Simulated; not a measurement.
# ScSe, a composed functional: a self-consistent calculation at fixed positions

Program: an electronic-structure code (development build), plane waves with its own PAW datasets. The cell is a known structure type with other elements put in, then strained and with its atoms displaced. It was generated, and needn't be a real material.

## Input

Lengths are in Å, energies in eV and positions fractional. Keys for the starting density, mixing and convergence are left out.

```yaml
crystal:
  lattice:
    - [0.086287, 2.646782, 2.703603]
    - [2.713695, 0.151041, 2.638849]
    - [2.744331, 2.612664, 0.120405]
  atoms:
    - { symbol: Sc, position: [0.481909, 0.505215, 0.508121] }
    - { symbol: Se, position: [0.939785, 0.131754, 0.021524] }
kpoints:
  mp_grid: { grid: [4, 4, 4], shift: [0, 0, 0] }
magnetization:
  spin_polarized: false
scf:
  occupations: { method: gaussian, width: 0.1252 }
hamiltonian:
  pseudopotentials: { kind: paw }
  xc:
    exchange: pbe
    correlation: pbe
    exx: { coeff: 0.156, omega: 0.284 }
basis:
  ecutwfc: 420
```

## Result

The hybrid ran on the mesh above. Its free energy and density were then corrected to a 6×6×6 mesh, by adding the change that a PBE run showed between the two meshes.

- Free energy: -7608.1391 eV per cell, -3804.0696 eV per atom (its zero depends on the PAW datasets)
- Valence electrons: 27
- k-points at the start of the run: 36
- Spin: not polarised

Electrons near each atom are the smooth valence density's integral over a sphere (radii in Å: Sc 1.40, Se 1.40). The spheres may overlap, only waves up to 11 Å⁻¹ are summed, and the values aren't ionic charges.

| Atom | Electrons |
|---|---|
| Sc 1 | 9.98 |
| Se 2 | 15.53 |

Long-wave Fourier components of the smooth valence density, as the integral over the cell of the density times exp(-iG·r), in electrons:

| h k l | d, Å | Re | Im |
|---|---|---|---|
| 1 1 1 | 3.159 | 2.77 | -6.50 |
| 1 0 0 | 3.026 | 3.88 | 3.36 |
| 0 0 1 | 2.968 | 4.51 | -1.16 |
| 0 1 0 | 2.920 | 1.03 | -7.77 |
| 0 1 1 | 2.683 | 11.5 | -8.74 |
| 1 1 0 | 2.606 | 14.4 | -3.82 |
| 1 0 1 | 2.547 | 14.8 | 2.68 |
| 2 1 1 | 1.890 | 10.9 | -0.98 |
| 1 1 2 | 1.889 | 9.22 | -4.93 |
| 1 2 1 | 1.887 | 4.89 | -7.28 |
| 1 0 -1 | 1.852 | 9.78 | 4.11 |
| 1 -1 0 | 1.809 | 5.94 | 7.06 |
| 0 1 -1 | 1.760 | 8.57 | -4.29 |
| 1 2 2 | 1.646 | -2.86 | -6.04 |

This state isn't known to be the ground state.
